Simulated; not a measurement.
# B4Hf4Pd4, PBE: a self-consistent calculation at fixed positions

Program: an electronic-structure code (development build), plane waves with its own PAW datasets. The cell is a known structure type with other elements put in, then strained and with its atoms displaced. It was generated, and needn't be a real material.

## Input

Lengths are in Å, energies in eV and positions fractional. Keys for the starting density, mixing and convergence are left out.

```yaml
crystal:
  lattice:
    - [6.10499, 0.086311, 0.041544]
    - [0.051175, 3.540229, -0.047491]
    - [0.047615, -0.091801, 7.189137]
  atoms:
    - { symbol: B, position: [0.75414, 0.245941, 0.623864] }
    - { symbol: B, position: [0.746028, 0.754452, 0.121552] }
    - { symbol: B, position: [0.26357, 0.245441, 0.874612] }
    - { symbol: B, position: [0.249462, 0.756462, 0.379485] }
    - { symbol: Hf, position: [0.023458, 0.235616, 0.177782] }
    - { symbol: Hf, position: [0.477504, 0.748425, 0.674936] }
    - { symbol: Hf, position: [0.532442, 0.237799, 0.320411] }
    - { symbol: Hf, position: [0.971105, 0.779084, 0.821276] }
    - { symbol: Pd, position: [0.147492, 0.259122, 0.56451] }
    - { symbol: Pd, position: [0.350206, 0.752657, 0.056354] }
    - { symbol: Pd, position: [0.639992, 0.257283, 0.937967] }
    - { symbol: Pd, position: [0.857344, 0.753754, 0.430527] }
kpoints:
  mp_grid: { grid: [3, 5, 3], shift: [0.0, 0.0, 0.0] }
magnetization:
  spin_polarized: false
scf:
  occupations: { method: fermi_dirac }
  lower_state_search: "off"
hamiltonian:
  pseudopotentials: { kind: paw }
  xc: pbe
basis:
  ecutwfc: 420
```

## Result

- Free energy: -91406.6103 eV per cell, -7617.2175 eV per atom (its zero depends on the PAW datasets)
- Energy extrapolated to zero smearing: -91406.4726 eV per cell
- Valence electrons: 188
- k-points at the start of the run: 23
- Spin: not polarised

Electrons near each atom are the smooth valence density's integral over a sphere (radii in Å: B 1.15, Hf 1.40, Pd 1.40). The spheres may overlap, only waves up to 11 Å⁻¹ are summed, and the values aren't ionic charges.

| Atom | Electrons |
|---|---|
| B 1 | 2.86 |
| B 2 | 2.88 |
| B 3 | 2.88 |
| B 4 | 2.84 |
| Hf 5 | 24.20 |
| Hf 6 | 24.22 |
| Hf 7 | 24.20 |
| Hf 8 | 24.18 |
| Pd 9 | 17.76 |
| Pd 10 | 17.78 |
| Pd 11 | 17.80 |
| Pd 12 | 17.78 |

Long-wave Fourier components of the smooth valence density, as its integral over the cell times exp(-iG·r), in electrons:

| h k l | d, Å | Re | Im |
|---|---|---|---|
| 0 0 1 | 7.187 | 0.33 | -0.08 |
| 1 0 0 | 6.103 | -0.15 | 1.32 |
| 1 0 1 | 4.684 | 5.04 | -1.42 |
| 1 0 -1 | 4.620 | 2.26 | 0.64 |
| 0 0 2 | 3.593 | -10.5 | 0.37 |
| 0 1 0 | 3.538 | 5.92 | -0.14 |
| 0 1 -1 | 3.208 | 43.3 | 0.26 |
| 0 1 1 | 3.142 | -39.5 | -0.97 |
| 1 0 2 | 3.116 | -31.8 | -2.42 |
| 1 1 0 | 3.100 | 3.94 | 1.18 |
| 1 0 -2 | 3.078 | 28.7 | -2.75 |
| 2 0 0 | 3.051 | 48.9 | -0.87 |
| 1 -1 0 | 3.023 | 3.23 | 0.43 |
| 1 1 -1 | 2.863 | 26.6 | -1.96 |

This state isn't known to be the ground state.
